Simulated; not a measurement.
# F4Cl4Sn4, PBE: a self-consistent calculation at fixed positions

Program: an electronic-structure code (development build), plane waves with its own PAW datasets. The cell is strained, with displaced atoms. It was generated, and needn't be a real material.

## Input

Lengths are in Å, energies in eV and positions fractional. Keys for the starting density, mixing and convergence are left out.

```yaml
crystal:
  lattice:
    - [6.273621, -0.170306, -0.18654]
    - [-0.121349, 4.338265, 0.07096]
    - [-0.308647, 0.164777, 10.079249]
  atoms:
    - { symbol: F, position: [0.393926, 0.248011, 0.520657] }
    - { symbol: F, position: [0.105595, 0.751804, 0.02301] }
    - { symbol: F, position: [0.901467, 0.250684, 0.984383] }
    - { symbol: F, position: [0.585891, 0.763867, 0.478673] }
    - { symbol: Cl, position: [0.392317, 0.257435, 0.865071] }
    - { symbol: Cl, position: [0.101266, 0.728017, 0.365777] }
    - { symbol: Cl, position: [0.894989, 0.232985, 0.635583] }
    - { symbol: Cl, position: [0.600012, 0.75581, 0.135363] }
    - { symbol: Sn, position: [0.215473, 0.240694, 0.082979] }
    - { symbol: Sn, position: [0.295694, 0.764161, 0.583343] }
    - { symbol: Sn, position: [0.719854, 0.254446, 0.409129] }
    - { symbol: Sn, position: [0.783736, 0.73642, 0.910165] }
kpoints:
  mp_grid: { grid: [3, 4, 2], shift: [0.5, 0.0, 0.5] }
magnetization:
  spin_polarized: false
scf:
  occupations: { method: fermi_dirac }
  lower_state_search: "off"
hamiltonian:
  pseudopotentials: { kind: paw }
  xc: pbe
basis:
  ecutwfc: 420
```

## Result

- Free energy: -31656.6923 eV per cell, -2638.0577 eV per atom (its zero depends on the PAW datasets)
- Energy extrapolated to zero smearing: -31656.6923 eV per cell
- Valence electrons: 112
- k-points at the start of the run: 12
- Spin: not polarised

Electrons near each atom are the smooth valence density's integral over a sphere (radii in Å: F 0.96, Cl 1.28, Sn 1.40). The spheres may overlap, only waves up to 11 Å⁻¹ are summed, and the values aren't ionic charges.

| Atom | Electrons |
|---|---|
| F 1 | 6.69 |
| F 2 | 6.71 |
| F 3 | 6.71 |
| F 4 | 6.70 |
| Cl 5 | 6.21 |
| Cl 6 | 6.23 |
| Cl 7 | 6.22 |
| Cl 8 | 6.19 |
| Sn 9 | 12.05 |
| Sn 10 | 12.08 |
| Sn 11 | 11.95 |
| Sn 12 | 11.94 |

Long-wave Fourier components of the smooth valence density, as its integral over the cell times exp(-iG·r), in electrons:

| h k l | d, Å | Re | Im |
|---|---|---|---|
| 0 0 1 | 10.062 | 0.04 | -0.37 |
| 1 0 0 | 6.258 | -0.86 | -0.84 |
| 1 0 -1 | 5.460 | 17.5 | 0.51 |
| 1 0 1 | 5.179 | 17.6 | -0.32 |
| 0 0 2 | 5.031 | 42.3 | 0.28 |
| 0 1 0 | 4.332 | 0.78 | -0.10 |
| 1 0 -2 | 4.039 | 25.7 | -2.66 |
| 0 1 1 | 4.023 | -4.28 | -0.13 |
| 0 1 -1 | 3.936 | 1.91 | -0.84 |
| 1 0 2 | 3.813 | -25.9 | -1.78 |
| 1 -1 0 | 3.655 | -1.01 | 0.27 |
| 1 -1 -1 | 3.503 | 23.7 | -3.14 |
| 1 1 0 | 3.476 | -0.56 | -2.76 |
| 1 -1 1 | 3.371 | 23.6 | 0.08 |

This state isn't known to be the ground state.
